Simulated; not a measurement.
# CoO2H, a composed functional: a self-consistent calculation at fixed positions

Program: an electronic-structure code (development build), plane waves with its own PAW datasets. The cell is strained, with displaced atoms. It was generated, and needn't be a real material.

## Input

Lengths are in Å, energies in eV and positions fractional. Keys for the starting density, mixing and convergence are left out.

```yaml
crystal:
  lattice:
    - [2.78716, 0.00587, 0.002397]
    - [-1.388496, 2.417744, 2.4e-05]
    - [-1.388201, 0.806125, 4.308678]
  atoms:
    - { symbol: Co, position: [0.976846, 0.00224, 0.995525] }
    - { symbol: O, position: [0.397068, 0.603567, 0.228948] }
    - { symbol: O, position: [0.571905, 0.382574, 0.796067] }
    - { symbol: H, position: [0.517849, 0.512238, 0.50271] }
kpoints:
  mp_grid: { grid: [7, 7, 4], shift: [0.0, 0.0, 0.0] }
magnetization:
  spin_polarized: false
scf:
  occupations: { method: tetrahedron }
  lower_state_search: "off"
hamiltonian:
  pseudopotentials: { kind: paw }
  xc:
    exchange: { pbe: { weight: 1.0, kappa: 1.218, mu: 0.1103 } }
    correlation: lyp
basis:
  ecutwfc: 420
```

## Result

- Free energy: -6217.5860 eV per cell, -1554.3965 eV per atom (its zero depends on the PAW datasets)
- Valence electrons: 30
- k-points at the start of the run: 99
- Spin: not polarised

Electrons near each atom are the smooth valence density's integral over a sphere (radii in Å: Co 1.39, O 0.95, H 0.66). The spheres may overlap, only waves up to 11 Å⁻¹ are summed, and the values aren't ionic charges.

| Atom | Electrons |
|---|---|
| Co 1 | 18.55 |
| O 2 | 5.81 |
| O 3 | 5.85 |
| H 4 | 0.79 |

Long-wave Fourier components of the smooth valence density, as the integral over the cell of the density times exp(-iG·r), in electrons:

| h k l | d, Å | Re | Im |
|---|---|---|---|
| 0 0 1 | 4.309 | 15.8 | 0.23 |
| 1 0 0 | 2.379 | 4.15 | 1.02 |
| 0 1 0 | 2.379 | 4.87 | -0.38 |
| 1 -1 -1 | 2.370 | 4.16 | 0.59 |
| 0 1 1 | 2.268 | 14.2 | 0.00 |
| 1 0 -1 | 2.265 | 13.2 | 1.62 |
| 1 -1 0 | 2.260 | 13.1 | 1.79 |
| 0 0 2 | 2.155 | 4.47 | 1.52 |
| 1 0 1 | 1.939 | 5.52 | 1.51 |
| 0 1 -1 | 1.937 | 5.10 | -0.96 |
| 1 -1 -2 | 1.932 | 5.73 | 0.15 |
| 0 1 2 | 1.768 | 13.0 | -0.15 |
| 1 0 -2 | 1.765 | 13.0 | 2.01 |
| 1 -1 1 | 1.764 | 13.0 | 1.48 |

This state isn't known to be the ground state. Spin polarisation was switched off, and a magnetic state may lie much lower.
